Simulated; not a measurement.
# B2Sr2Zn2, PBE: a self-consistent calculation at fixed positions

Program: an electronic-structure code (development build), plane waves with its own PAW datasets. The cell is a known structure type with other elements put in, at an estimated volume. It was generated, and needn't be a real material.

## Input

Lengths are in Å, energies in eV and positions fractional. Keys for the starting density, mixing and convergence are left out.

```yaml
crystal:
  lattice:
    - [4.062596, 0.0, 0.0]
    - [-2.031298, 3.518315, 0.0]
    - [0.0, 0.0, 8.800619]
  atoms:
    - { symbol: B, position: [0.3333, 0.6667, 0.25] }
    - { symbol: B, position: [0.6666, 0.3333, 0.75] }
    - { symbol: Sr, position: [0.0, 0.0, 0.0] }
    - { symbol: Sr, position: [0.0, 0.0, 0.5] }
    - { symbol: Zn, position: [0.3333, 0.6667, 0.75] }
    - { symbol: Zn, position: [0.6666, 0.3333, 0.25] }
kpoints:
  mp_grid: { grid: [5, 5, 2], shift: [0.0, 0.0, 0.5] }
magnetization:
  spin_polarized: false
scf:
  occupations: { method: fermi_dirac }
  lower_state_search: "off"
hamiltonian:
  pseudopotentials: { kind: paw }
  xc: pbe
basis:
  ecutwfc: 420
```

## Result

- Free energy: -14036.8905 eV per cell, -2339.4818 eV per atom (its zero depends on the PAW datasets)
- Energy extrapolated to zero smearing: -14036.8102 eV per cell
- Valence electrons: 50
- k-points at the start of the run: 9
- Spin: not polarised

Electrons near each atom are the smooth valence density's integral over a sphere (radii in Å: B 1.15, Sr 1.40, Zn 1.40). The spheres may overlap, only waves up to 11 Å⁻¹ are summed, and the values aren't ionic charges.

| Atom | Electrons |
|---|---|
| B 1 | 2.37 |
| B 2 | 2.37 |
| Sr 3 | 8.06 |
| Sr 4 | 8.06 |
| Zn 5 | 11.29 |
| Zn 6 | 11.29 |

Long-wave Fourier components of the smooth valence density, as its integral over the cell times exp(-iG·r), in electrons:

| h k l | d, Å | Re | Im |
|---|---|---|---|
| 0 0 2 | 4.400 | -11.1 | 0.00 |
| 0 1 0 | 3.518 | 0.14 | 0.00 |
| 1 0 0 | 3.518 | 0.13 | 0.00 |
| 1 -1 0 | 3.518 | 0.13 | 0.00 |
| 0 1 1 | 3.267 | -12.5 | 0.00 |
| 0 1 -1 | 3.267 | 12.5 | 0.00 |
| 1 0 1 | 3.267 | 12.5 | 0.00 |
| 1 0 -1 | 3.267 | -12.5 | 0.00 |
| 1 -1 1 | 3.267 | -12.5 | 0.00 |
| 1 -1 -1 | 3.267 | 12.5 | 0.00 |
| 0 1 2 | 2.748 | 17.4 | 0.00 |
| 0 1 -2 | 2.748 | 17.4 | 0.00 |
| 1 0 2 | 2.748 | 17.4 | 0.00 |
| 1 0 -2 | 2.748 | 17.4 | 0.00 |

This state isn't known to be the ground state.
